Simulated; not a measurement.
# BiAs, HSE06: a self-consistent calculation at fixed positions

Program: an electronic-structure code (development build), plane waves with its own PAW datasets. The cell is a known structure type with other elements put in, then strained and with its atoms displaced. It was generated, and needn't be a real material.

## Input

Lengths are in Å, energies in eV and positions fractional. Keys for the starting density, mixing and convergence are left out.

```yaml
crystal:
  lattice:
    - [-0.088216, 3.210798, 3.185742]
    - [3.286778, -0.062488, 3.160013]
    - [3.323236, 3.221527, -0.098946]
  atoms:
    - { symbol: Bi, position: [0.019762, 0.046855, 0.967926] }
    - { symbol: As, position: [0.255633, 0.334272, 0.183097] }
kpoints:
  mp_grid: { grid: [3, 3, 3], shift: [0, 0, 0] }
magnetization:
  spin_polarized: false
scf:
  occupations: { method: methfessel_paxton, width: 0.0109 }
hamiltonian:
  pseudopotentials: { kind: paw }
  xc: hse06
basis:
  ecutwfc: 420
```

## Result

The hybrid ran on the mesh above. Its free energy and density were then corrected to a 5×5×5 mesh, by adding the change that a PBE run showed between the two meshes.

- Free energy: -17256.8314 eV per cell, -8628.4157 eV per atom (its zero depends on the PAW datasets)
- Valence electrons: 30
- k-points at the start of the run: 14
- Spin: not polarised

Electrons near each atom are the smooth valence density's integral over a sphere (radii in Å: Bi 1.40, As 1.40). The spheres may overlap, only waves up to 11 Å⁻¹ are summed, and the values aren't ionic charges.

| Atom | Electrons |
|---|---|
| Bi 1 | 12.77 |
| As 2 | 13.97 |

Long-wave Fourier components of the smooth valence density, as its integral over the cell times exp(-iG·r), in electrons:

| h k l | d, Å | Re | Im |
|---|---|---|---|
| 0 0 1 | 3.834 | 14.3 | -8.58 |
| 1 0 0 | 3.814 | 9.24 | -12.7 |
| 0 1 0 | 3.778 | 3.44 | -12.7 |
| 1 1 1 | 3.682 | 10.9 | 9.22 |
| 0 1 1 | 3.347 | -1.94 | 0.36 |
| 1 0 1 | 3.247 | -1.28 | -3.27 |
| 1 1 0 | 3.220 | -1.12 | 2.17 |
| 1 0 -1 | 2.366 | 13.1 | -5.56 |
| 1 -1 0 | 2.350 | 13.0 | 4.93 |
| 0 1 -1 | 2.313 | 9.73 | -9.36 |
| 1 1 2 | 2.312 | 13.5 | 2.15 |
| 1 2 1 | 2.277 | 11.1 | -7.72 |
| 2 1 1 | 2.260 | 13.0 | -3.25 |
| 1 -1 -1 | 2.032 | 4.00 | 7.04 |

This state isn't known to be the ground state.
